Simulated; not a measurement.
# Lu3Pd2, a composed functional: a self-consistent calculation at fixed positions

Program: an electronic-structure code (development build), plane waves with its own PAW datasets. The cell is a known structure type with other elements put in, at an estimated volume. It was generated, and needn't be a real material.

## Input

Lengths are in Å, energies in eV and positions fractional. Keys for the starting density, mixing and convergence are left out.

```yaml
crystal:
  lattice:
    - [0.0, 3.577991, 0.0]
    - [3.577991, 0.0, 0.0]
    - [1.788995, 1.788995, -8.034601]
  atoms:
    - { symbol: Lu, position: [0.4, 0.4, 0.2] }
    - { symbol: Lu, position: [0.6, 0.6, 0.8] }
    - { symbol: Pd, position: [0.2, 0.2, 0.6] }
    - { symbol: Pd, position: [0.8, 0.8, 0.4] }
    - { symbol: Lu, position: [0.0, 0.0, 0.0] }
kpoints:
  mp_grid: { grid: [3, 3, 1], shift: [0, 0, 0] }
magnetization:
  spin_polarized: false
scf:
  occupations: { method: fermi_dirac }
hamiltonian:
  pseudopotentials: { kind: paw }
  xc:
    exchange: pbe
    correlation: pbe
    exx: [{ coeff: 0.334, omega: 0.932 }, { coeff: 0.06 }]
basis:
  ecutwfc: 420
```

## Result

The hybrid ran on the mesh above. Its free energy and density were then corrected to a 5×5×3 mesh, by adding the change that a PBE run showed between the two meshes.

- Free energy: -58147.3274 eV per cell, -11629.4655 eV per atom (its zero depends on the PAW datasets)
- Valence electrons: 111
- k-points at the start of the run: 4
- Spin: not polarised

Electrons near each atom are the smooth valence density's integral over a sphere (radii in Å: Lu 1.40, Pd 1.40). The spheres may overlap, only waves up to 11 Å⁻¹ are summed, and the values aren't ionic charges.

| Atom | Electrons |
|---|---|
| Lu 1 | 23.05 |
| Lu 2 | 23.05 |
| Pd 3 | 17.26 |
| Pd 4 | 17.26 |
| Lu 5 | 23.21 |

Long-wave Fourier components of the smooth valence density, as its integral over the cell times exp(-iG·r), in electrons:

| h k l | d, Å | Re | Im |
|---|---|---|---|
| 0 0 1 | 8.035 | 10.6 | 0.00 |
| 0 0 2 | 4.017 | -3.52 | 0.00 |
| 0 1 0 | 3.493 | -3.45 | 0.00 |
| 1 0 0 | 3.493 | -3.45 | 0.00 |
| 0 1 1 | 3.493 | -3.44 | 0.00 |
| 1 0 1 | 3.493 | -3.44 | 0.00 |
| 0 1 -1 | 2.975 | 8.69 | 0.00 |
| 1 0 -1 | 2.975 | 8.69 | 0.00 |
| 0 1 2 | 2.975 | 8.72 | 0.00 |
| 1 0 2 | 2.975 | 8.72 | 0.00 |
| 0 0 3 | 2.678 | -2.92 | 0.00 |
| 1 1 1 | 2.530 | 66.1 | 0.00 |
| 1 -1 0 | 2.530 | 66.1 | 0.00 |
| 1 1 0 | 2.413 | 8.67 | 0.00 |

This state isn't known to be the ground state.
